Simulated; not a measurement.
# C4ONH9, a composed functional: a self-consistent calculation at fixed positions

Program: an electronic-structure code (development build), plane waves with its own PAW datasets. The system is an isolated atom, molecule or cluster in a periodic box.

## Input

Lengths are in Å, energies in eV and positions fractional. Keys for the starting density, mixing and convergence are left out.

```yaml
crystal:
  lattice:
    - [13.829509, 0.0, 0.0]
    - [0.0, 14.927257, 0.0]
    - [0.0, 0.0, 15.499844]
  atoms:
    - { symbol: C, position: [0.525438677, 0.411264947, 0.523779553] }
    - { symbol: O, position: [0.60421425, 0.459692034, 0.485053569] }
    - { symbol: "N", position: [0.583977137, 0.547301074, 0.481430566] }
    - { symbol: C, position: [0.519121088, 0.574995057, 0.553752772] }
    - { symbol: C, position: [0.465640122, 0.481948434, 0.573016919] }
    - { symbol: C, position: [0.528577003, 0.567451223, 0.397367286] }
    - { symbol: H, position: [0.475684902, 0.387443177, 0.477320496] }
    - { symbol: H, position: [0.547826688, 0.366679733, 0.566854679] }
    - { symbol: H, position: [0.463228061, 0.618951349, 0.534426294] }
    - { symbol: H, position: [0.555558048, 0.595123428, 0.608539166] }
    - { symbol: H, position: [0.478257363, 0.474258788, 0.646865953] }
    - { symbol: H, position: [0.39578575, 0.487687049, 0.55822692] }
    - { symbol: H, position: [0.510756756, 0.633320267, 0.396523123] }
    - { symbol: H, position: [0.470302437, 0.525225327, 0.401483379] }
    - { symbol: H, position: [0.579630204, 0.551040768, 0.353134047] }
kpoints:
  mp_grid: { grid: [1, 1, 1], shift: [0.0, 0.0, 0.0] }
magnetization:
  spin_polarized: false
scf:
  occupations: { method: fermi_dirac }
  lower_state_search: "off"
hamiltonian:
  pseudopotentials: { kind: paw }
  xc:
    exchange: { pbe: { weight: 1.0, kappa: 0.495, mu: 0.2607 } }
    correlation: lda
basis:
  ecutwfc: 420
```

## Result

- Free energy: -2137.8856 eV per cell, -142.5257 eV per atom (its zero depends on the PAW datasets)
- Energy extrapolated to zero smearing: -2137.8856 eV per cell
- Valence electrons: 36
- k-points at the start of the run: 1
- Spin: not polarised

Electrons near each atom are the smooth valence density's integral over a sphere (radii in Å: C 1.06, O 0.95, N 1.02, H 0.66). The spheres may overlap, only waves up to 11 Å⁻¹ are summed, and the values aren't ionic charges.

| Atom | Electrons |
|---|---|
| C 1 | 4.89 |
| O 2 | 6.04 |
| N 3 | 5.59 |
| C 4 | 4.71 |
| C 5 | 4.62 |
| C 6 | 4.83 |
| H 7 | 0.94 |
| H 8 | 1.02 |
| H 9 | 0.93 |
| H 10 | 0.97 |
| H 11 | 0.81 |
| H 12 | 1.02 |
| H 13 | 0.99 |
| H 14 | 0.98 |
| H 15 | 0.99 |

Long-wave Fourier components of the smooth valence density, as its integral over the cell times exp(-iG·r), in electrons:

| h k l | d, Å | Re | Im |
|---|---|---|---|
| 0 0 1 | 15.500 | -32.3 | 0.37 |
| 0 1 0 | 14.927 | -32.2 | 1.63 |
| 1 0 0 | 13.829 | -32.5 | 7.07 |
| 0 1 1 | 10.752 | 30.4 | -1.30 |
| 0 1 -1 | 10.752 | 27.3 | -0.62 |
| 1 0 1 | 10.319 | 30.6 | -7.20 |
| 1 0 -1 | 10.319 | 27.5 | -6.20 |
| 1 1 0 | 10.145 | 28.7 | -8.08 |
| 1 -1 0 | 10.145 | 29.2 | -4.77 |
| 1 1 1 | 8.488 | -28.7 | 7.80 |
| 1 1 -1 | 8.488 | -22.8 | 6.47 |
| 1 -1 1 | 8.488 | -26.0 | 5.37 |
| 1 -1 -1 | 8.488 | -25.9 | 4.82 |
| 0 0 2 | 7.750 | 23.2 | -1.14 |

This state isn't known to be the ground state.
